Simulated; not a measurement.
# SrMnO3, a composed functional: a self-consistent calculation at fixed positions

Program: an electronic-structure code (development build), plane waves with its own PAW datasets. The cell is a known structure type with other elements put in, at an estimated volume. It was generated, and needn't be a real material.

## Input

Lengths are in Å, energies in eV and positions fractional. Keys for the starting density, mixing and convergence are left out.

```yaml
crystal:
  lattice:
    - [4.082169, 0.0, 0.0]
    - [0.0, 4.082169, 0.0]
    - [0.0, 0.0, 4.082169]
  atoms:
    - { symbol: Sr, position: [0.0, 0.0, 0.0], spin: 0.0 }
    - { symbol: Mn, position: [0.5, 0.5, 0.5], spin: 4.5 }
    - { symbol: O, position: [0.0, 0.0, 0.5], spin: 0.0 }
    - { symbol: O, position: [0.5, 0.0, 0.0], spin: 0.0 }
    - { symbol: O, position: [0.0, 0.5, 0.0], spin: 0.0 }
kpoints:
  mp_grid: { grid: [3, 3, 3], shift: [0, 0, 0] }
magnetization:
  spin_polarized: true
scf:
  occupations: { method: gaussian, width: 0.074 }
hamiltonian:
  pseudopotentials: { kind: paw }
  xc: { preset: r2scan0, exx: 0.346 }
basis:
  ecutwfc: 500
```

## Result

The hybrid ran on the mesh above. Its free energy and density were then corrected to a 5×5×5 mesh, by adding the change that an r2SCAN run showed between the two meshes.

- Free energy: -9153.3355 eV per cell, -1830.6671 eV per atom (its zero depends on the PAW datasets)
- Valence electrons: 43
- k-points at the start of the run: 4
- Spin: collinear
- Total spin moment of the cell: about 5.0 μB

Electrons near each atom are the smooth valence density's integral over a sphere (radii in Å: Sr 1.40, Mn 1.40, O 0.95). The spheres may overlap, only waves up to 11 Å⁻¹ are summed, and the values aren't ionic charges. The spin moments are the program's own, from other spheres that don't overlap.

| Atom | Electrons | Spin moment, μB |
|---|---|---|
| Sr 1 | 9.28 | 0.00 |
| Mn 2 | 13.19 | 4.80 |
| O 3 | 5.65 | 0.02 |
| O 4 | 5.65 | 0.02 |
| O 5 | 5.65 | 0.02 |

Long-wave Fourier components of the smooth valence density, as its integral over the cell times exp(-iG·r), in electrons:

| h k l | d, Å | Re | Im |
|---|---|---|---|
| 0 0 1 | 4.082 | -0.10 | 0.00 |
| 0 1 0 | 4.082 | -0.10 | 0.00 |
| 1 0 0 | 4.082 | -0.10 | 0.00 |
| 0 1 1 | 2.886 | 9.98 | 0.00 |
| 0 1 -1 | 2.886 | 9.98 | 0.00 |
| 1 0 1 | 2.886 | 9.98 | 0.00 |
| 1 0 -1 | 2.886 | 9.98 | 0.00 |
| 1 1 0 | 2.886 | 9.98 | 0.00 |
| 1 -1 0 | 2.886 | 9.98 | 0.00 |
| 1 1 1 | 2.357 | -16.6 | 0.00 |
| 1 1 -1 | 2.357 | -16.6 | 0.00 |
| 1 -1 1 | 2.357 | -16.6 | 0.00 |
| 1 -1 -1 | 2.357 | -16.6 | 0.00 |
| 0 0 2 | 2.041 | 19.6 | 0.00 |

This state isn't known to be the ground state.
